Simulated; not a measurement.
# P10La2, a composed functional: a self-consistent calculation at fixed positions

Program: an electronic-structure code (development build), plane waves with its own PAW datasets. The cell is disordered. It was generated, and needn't be a real material.

## Input

Lengths are in Å, energies in eV and positions fractional. Keys for the starting density, mixing and convergence are left out.

```yaml
crystal:
  lattice:
    - [4.446084, -0.944753, -1.61785]
    - [0.401058, 7.318543, -0.172975]
    - [4.446042, -0.787592, 6.583549]
  atoms:
    - { symbol: P, position: [0.341993, 0.582476, 0.126732] }
    - { symbol: P, position: [0.602199, 0.600413, 0.794134] }
    - { symbol: La, position: [0.10002, 0.864492, 0.927441] }
    - { symbol: La, position: [0.762063, 0.746879, 0.408385] }
    - { symbol: P, position: [0.828619, 0.456531, 0.069754] }
    - { symbol: P, position: [0.782398, 0.130247, 0.706565] }
    - { symbol: P, position: [0.260651, 0.011485, 0.541913] }
    - { symbol: P, position: [0.419513, 0.276771, 0.954127] }
    - { symbol: P, position: [0.731267, 0.208874, 0.409739] }
    - { symbol: P, position: [0.292803, 0.341994, 0.669277] }
    - { symbol: P, position: [0.306794, 0.319316, 0.322518] }
    - { symbol: P, position: [0.541344, 0.045061, 0.15469] }
kpoints:
  mp_grid: { grid: [4, 3, 3], shift: [0.0, 0.0, 0.0] }
magnetization:
  spin_polarized: false
scf:
  occupations: { method: fermi_dirac }
  lower_state_search: "off"
hamiltonian:
  pseudopotentials: { kind: paw }
  xc: { exchange: r2scan, correlation: pbesol }
basis:
  ecutwfc: 500
```

## Result

- Free energy: -20162.7173 eV per cell, -1680.2264 eV per atom (its zero depends on the PAW datasets)
- Energy extrapolated to zero smearing: -20162.6086 eV per cell
- Valence electrons: 72
- k-points at the start of the run: 19
- Spin: not polarised

Electrons near each atom are the smooth valence density's integral over a sphere (radii in Å: P 1.39, La 1.40). The spheres may overlap, only waves up to 11 Å⁻¹ are summed, and the values aren't ionic charges.

| Atom | Electrons |
|---|---|
| P 1 | 4.38 |
| P 2 | 4.35 |
| La 3 | 8.09 |
| La 4 | 8.06 |
| P 5 | 4.28 |
| P 6 | 4.28 |
| P 7 | 4.43 |
| P 8 | 4.38 |
| P 9 | 4.30 |
| P 10 | 4.22 |
| P 11 | 4.28 |
| P 12 | 4.31 |

Long-wave Fourier components of the smooth valence density, as its integral over the cell times exp(-iG·r), in electrons:

| h k l | d, Å | Re | Im |
|---|---|---|---|
| 0 0 1 | 7.706 | 2.28 | -1.07 |
| 0 1 0 | 7.251 | 2.04 | -0.99 |
| 0 1 -1 | 5.431 | -4.51 | 0.05 |
| 0 1 1 | 5.142 | -2.55 | 4.99 |
| 1 0 0 | 4.631 | -4.71 | 1.17 |
| 1 0 1 | 4.489 | 3.96 | -3.31 |
| 1 -1 0 | 4.133 | 7.41 | -7.09 |
| 1 -1 1 | 4.097 | -2.92 | -2.42 |
| 0 0 2 | 3.853 | 4.32 | 4.58 |
| 1 1 0 | 3.708 | 0.01 | 4.47 |
| 0 2 0 | 3.626 | -4.19 | 1.31 |
| 1 0 -1 | 3.596 | -1.87 | -7.27 |
| 1 1 1 | 3.588 | 9.21 | 7.86 |
| 0 1 -2 | 3.482 | 9.04 | 1.85 |

This state isn't known to be the ground state.
